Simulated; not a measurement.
# HfF6Rb2, PBE0: a self-consistent calculation at fixed positions

Program: an electronic-structure code (development build), plane waves with its own PAW datasets. The cell is strained, with displaced atoms. It was generated, and needn't be a real material.

## Input

Lengths are in Å, energies in eV and positions fractional. Keys for the starting density, mixing and convergence are left out.

```yaml
crystal:
  lattice:
    - [6.095557, 0.008364, 0.039138]
    - [-3.040535, 5.290901, -0.007839]
    - [0.030722, 0.010633, 4.76904]
  atoms:
    - { symbol: Hf, position: [0.976214, 0.990897, 0.984187] }
    - { symbol: F, position: [0.179763, 0.825838, 0.184765] }
    - { symbol: F, position: [0.178161, 0.345818, 0.169485] }
    - { symbol: F, position: [0.679281, 0.846734, 0.242145] }
    - { symbol: F, position: [0.866316, 0.177179, 0.79928] }
    - { symbol: F, position: [0.344558, 0.183356, 0.797861] }
    - { symbol: F, position: [0.827928, 0.668947, 0.834386] }
    - { symbol: Rb, position: [0.316656, 0.65543, 0.69128] }
    - { symbol: Rb, position: [0.655387, 0.323067, 0.312857] }
kpoints:
  mp_grid: { grid: [2, 2, 3], shift: [0, 0, 0] }
magnetization:
  spin_polarized: false
scf:
  occupations: { method: fermi_dirac }
hamiltonian:
  pseudopotentials: { kind: paw }
  xc: pbe0
basis:
  ecutwfc: 420
```

## Result

The hybrid ran on the mesh above. Its free energy and density were then corrected to a 4×4×4 mesh, by adding the change that a PBE run showed between the two meshes.

- Free energy: -27121.3160 eV per cell, -3013.4796 eV per atom (its zero depends on the PAW datasets)
- Valence electrons: 86
- k-points at the start of the run: 8
- Spin: not polarised

Electrons near each atom are the smooth valence density's integral over a sphere (radii in Å: Hf 1.40, F 0.96, Rb 1.40). The spheres may overlap, only waves up to 11 Å⁻¹ are summed, and the values aren't ionic charges.

| Atom | Electrons |
|---|---|
| Hf 1 | 24.80 |
| F 2 | 6.74 |
| F 3 | 6.77 |
| F 4 | 6.78 |
| F 5 | 6.87 |
| F 6 | 6.75 |
| F 7 | 6.85 |
| Rb 8 | 7.47 |
| Rb 9 | 7.46 |

Long-wave Fourier components of the smooth valence density, as its integral over the cell times exp(-iG·r), in electrons:

| h k l | d, Å | Re | Im |
|---|---|---|---|
| 0 1 0 | 5.295 | 20.6 | 0.42 |
| 1 0 0 | 5.289 | 21.9 | 1.79 |
| 1 -1 0 | 5.277 | 22.1 | 3.03 |
| 0 0 1 | 4.769 | 29.8 | 1.90 |
| 1 0 1 | 3.565 | 23.9 | 4.32 |
| 1 -1 1 | 3.554 | 23.9 | 3.60 |
| 0 1 1 | 3.551 | 23.6 | 1.35 |
| 0 1 -1 | 3.536 | 17.2 | 0.00 |
| 1 -1 -1 | 3.522 | 21.5 | -2.80 |
| 1 0 -1 | 3.518 | 24.7 | -2.54 |
| 1 1 0 | 3.058 | 14.3 | 5.85 |
| 1 -2 0 | 3.051 | 14.8 | 2.08 |
| 2 -1 0 | 3.048 | 14.7 | 8.93 |
| 0 2 0 | 2.647 | -3.63 | 2.90 |

This state isn't known to be the ground state.
